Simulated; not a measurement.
# MgClC2H6, r2SCAN: a self-consistent calculation at fixed positions

Program: an electronic-structure code (development build), plane waves with its own PAW datasets. The system is an isolated atom, molecule or cluster in a periodic box.

## Input

Lengths are in Å, energies in eV and positions fractional. Keys for the starting density, mixing and convergence are left out.

```yaml
crystal:
  lattice:
    - [12.05012, 0.0, 0.0]
    - [0.0, 14.493373, 0.0]
    - [0.0, 0.0, 14.387479]
  atoms:
    - { symbol: Mg, position: [0.577913403, 0.46380497, 0.535602492] }
    - { symbol: Cl, position: [0.473354908, 0.350932401, 0.629982271] }
    - { symbol: C, position: [0.521126656, 0.594767273, 0.569458832] }
    - { symbol: H, position: [0.422086597, 0.596627127, 0.558999716] }
    - { symbol: H, position: [0.535893818, 0.607018132, 0.646484667] }
    - { symbol: H, position: [0.561163619, 0.649067599, 0.526900728] }
    - { symbol: C, position: [0.521666242, 0.44525538, 0.399897209] }
    - { symbol: H, position: [0.437122416, 0.448475573, 0.392523428] }
    - { symbol: H, position: [0.567203004, 0.493643294, 0.353515333] }
    - { symbol: H, position: [0.547761638, 0.375972041, 0.372913002] }
kpoints:
  mp_grid: { grid: [1, 1, 1], shift: [0.0, 0.0, 0.0] }
magnetization:
  spin_polarized: false
scf:
  occupations: { method: fermi_dirac }
  lower_state_search: "off"
hamiltonian:
  pseudopotentials: { kind: paw }
  xc: r2scan
total_charge: 1
basis:
  ecutwfc: 500
```

## Result

- Free energy: -3601.4219 eV per cell, -360.1422 eV per atom (its zero depends on the PAW datasets)
- Energy extrapolated to zero smearing: -3601.3428 eV per cell
- Valence electrons: 30
- k-points at the start of the run: 1
- Spin: not polarised

Electrons near each atom are the smooth valence density's integral over a sphere (radii in Å: Mg 1.40, Cl 1.28, C 1.06, H 0.66). The spheres may overlap, only waves up to 11 Å⁻¹ are summed, and the values aren't ionic charges.

| Atom | Electrons |
|---|---|
| Mg 1 | 9.03 |
| Cl 2 | 6.02 |
| C 3 | 4.12 |
| H 4 | 0.73 |
| H 5 | 0.79 |
| H 6 | 0.83 |
| C 7 | 4.31 |
| H 8 | 0.94 |
| H 9 | 0.83 |
| H 10 | 0.81 |

Long-wave Fourier components of the smooth valence density, as its integral over the cell times exp(-iG·r), in electrons:

| h k l | d, Å | Re | Im |
|---|---|---|---|
| 0 1 0 | 14.493 | -24.4 | -5.89 |
| 0 0 1 | 14.387 | -24.6 | 5.65 |
| 1 0 0 | 12.050 | -27.6 | 4.51 |
| 0 1 1 | 10.211 | 21.7 | 0.67 |
| 0 1 -1 | 10.211 | 19.1 | 7.19 |
| 1 1 0 | 9.266 | 22.2 | 0.93 |
| 1 -1 0 | 9.266 | 22.5 | -9.94 |
| 1 0 1 | 9.238 | 22.7 | -9.56 |
| 1 0 -1 | 9.238 | 22.4 | 0.86 |
| 1 1 1 | 7.790 | -19.9 | 2.86 |
| 1 1 -1 | 7.790 | -17.6 | -1.55 |
| 1 -1 1 | 7.790 | -17.2 | 11.6 |
| 1 -1 -1 | 7.790 | -19.8 | 4.13 |
| 0 2 0 | 7.247 | 12.1 | 7.74 |

This state isn't known to be the ground state.
